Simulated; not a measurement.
# AuGa, r2SCAN with spin-orbit coupling: a self-consistent calculation at fixed positions

Program: an electronic-structure code (development build), plane waves with its own PAW datasets. The cell is a known structure type with other elements put in, at an estimated volume. It was generated, and needn't be a real material.

## Input

Lengths are in Å, energies in eV and positions fractional. Keys for the starting density, mixing and convergence are left out.

```yaml
crystal:
  lattice:
    - [3.341056, 0.0, 0.0]
    - [0.0, 3.341056, 0.0]
    - [0.0, 0.0, 3.341056]
  atoms:
    - { symbol: Au, position: [0.0, 0.0, 0.0] }
    - { symbol: Ga, position: [0.5, 0.5, 0.5] }
kpoints:
  mp_grid: { grid: [5, 5, 5], shift: [0.0, 0.0, 0.0] }
magnetization:
  noncollinear: true
  spin_orbit: true
scf:
  occupations: { method: fermi_dirac }
hamiltonian:
  pseudopotentials: { kind: paw_fr }
  xc: r2scan
basis:
  ecutwfc: 500
```

## Result

- Free energy: -16926.2477 eV per cell, -8463.1239 eV per atom (its zero depends on the PAW datasets)
- Energy extrapolated to zero smearing: -16926.2258 eV per cell
- Valence electrons: 32
- k-points at the start of the run: 10
- Spin: spinor wavefunctions, with every site's spin moment under 0.01 μB

Electrons near each atom are the smooth valence density's integral over a sphere (radii in Å: Au 1.40, Ga 1.40). The spheres may overlap, only waves up to 11 Å⁻¹ are summed, and the values aren't ionic charges.

| Atom | Electrons |
|---|---|
| Au 1 | 17.80 |
| Ga 2 | 11.83 |

Long-wave Fourier components of the smooth valence density, as the integral over the cell of the density times exp(-iG·r), in electrons:

| h k l | d, Å | Re | Im |
|---|---|---|---|
| 0 0 1 | 3.341 | 3.23 | 0.00 |
| 0 1 0 | 3.341 | 3.23 | 0.00 |
| 1 0 0 | 3.341 | 3.23 | 0.00 |
| 0 1 1 | 2.362 | 16.8 | 0.00 |
| 0 1 -1 | 2.362 | 16.8 | 0.00 |
| 1 0 1 | 2.362 | 16.8 | 0.00 |
| 1 0 -1 | 2.362 | 16.8 | 0.00 |
| 1 1 0 | 2.362 | 16.8 | 0.00 |
| 1 -1 0 | 2.362 | 16.8 | 0.00 |
| 1 1 1 | 1.929 | -0.15 | 0.00 |
| 1 1 -1 | 1.929 | -0.15 | 0.00 |
| 1 -1 1 | 1.929 | -0.15 | 0.00 |
| 1 -1 -1 | 1.929 | -0.15 | 0.00 |
| 0 0 2 | 1.671 | 10.9 | 0.00 |

This state isn't known to be the ground state.
